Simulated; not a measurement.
# Rh8Pt3Ca2, a composed functional: a self-consistent calculation at fixed positions

Program: an electronic-structure code (development build), plane waves with its own PAW datasets. The cell is a known structure type with other elements put in, at an estimated volume. It was generated, and needn't be a real material.

## Input

Lengths are in Å, energies in eV and positions fractional. Keys for the starting density, mixing and convergence are left out.

```yaml
crystal:
  lattice:
    - [3.40445579, 5.89668598, 0.0]
    - [-3.40445579, 5.89668598, 0.0]
    - [0.0, -3.93112398, 5.64259378]
  atoms:
    - { symbol: Rh, position: [0.886, 0.44, 0.212] }
    - { symbol: Rh, position: [0.886, 0.886, 0.212] }
    - { symbol: Rh, position: [0.44, 0.886, 0.212] }
    - { symbol: Rh, position: [0.114, 0.56, 0.788] }
    - { symbol: Rh, position: [0.56, 0.114, 0.788] }
    - { symbol: Rh, position: [0.114, 0.114, 0.788] }
    - { symbol: Rh, position: [0.397, 0.397, 0.191] }
    - { symbol: Rh, position: [0.603, 0.603, 0.809] }
    - { symbol: Pt, position: [0.5, 0.5, 0.0] }
    - { symbol: Pt, position: [0.0, 0.5, 0.0] }
    - { symbol: Pt, position: [0.5, 0.0, 0.0] }
    - { symbol: Ca, position: [0.145, 0.145, 0.435] }
    - { symbol: Ca, position: [0.855, 0.855, 0.565] }
kpoints:
  mp_grid: { grid: [3, 3, 3], shift: [0.0, 0.0, 0.0] }
magnetization:
  spin_polarized: false
scf:
  occupations: { method: fermi_dirac, width: 0.0212 }
  lower_state_search: "off"
hamiltonian:
  pseudopotentials: { kind: paw }
  xc: { exchange: { rpbe: 0.67, pbe: 0.33 }, correlation: vwn5 }
basis:
  ecutwfc: 420
```

## Result

- Free energy: -93199.0515 eV per cell, -7169.1578 eV per atom (its zero depends on the PAW datasets)
- Energy extrapolated to zero smearing: -93199.0401 eV per cell
- Valence electrons: 210
- k-points at the start of the run: 6
- Spin: not polarised

Electrons near each atom are the smooth valence density's integral over a sphere (radii in Å: Rh 1.40, Pt 1.40, Ca 1.40). The spheres may overlap, only waves up to 11 Å⁻¹ are summed, and the values aren't ionic charges.

| Atom | Electrons |
|---|---|
| Rh 1 | 16.92 |
| Rh 2 | 16.92 |
| Rh 3 | 16.92 |
| Rh 4 | 16.92 |
| Rh 5 | 16.92 |
| Rh 6 | 16.92 |
| Rh 7 | 17.01 |
| Rh 8 | 17.01 |
| Pt 9 | 18.54 |
| Pt 10 | 18.54 |
| Pt 11 | 18.54 |
| Ca 12 | 9.11 |
| Ca 13 | 9.11 |

Long-wave Fourier components of the smooth valence density, as its integral over the cell times exp(-iG·r), in electrons:

| h k l | d, Å | Re | Im |
|---|---|---|---|
| 0 0 1 | 5.643 | 62.8 | 0.00 |
| 0 1 0 | 5.569 | -11.7 | 0.00 |
| 1 0 0 | 5.569 | -11.7 | 0.00 |
| 1 1 -1 | 5.569 | -11.7 | 0.00 |
| 1 0 -1 | 4.838 | -32.8 | 0.00 |
| 0 1 -1 | 4.838 | -32.8 | 0.00 |
| 1 1 0 | 4.838 | -32.8 | 0.00 |
| 1 0 1 | 3.438 | -18.2 | 0.00 |
| 0 1 1 | 3.438 | -18.2 | 0.00 |
| 1 1 -2 | 3.438 | -18.2 | 0.00 |
| 1 -1 0 | 3.405 | 3.38 | 0.00 |
| 2 1 -1 | 3.405 | 3.38 | 0.00 |
| 1 2 -1 | 3.405 | 3.38 | 0.00 |
| 1 1 1 | 2.936 | -11.4 | 0.00 |

This state isn't known to be the ground state.
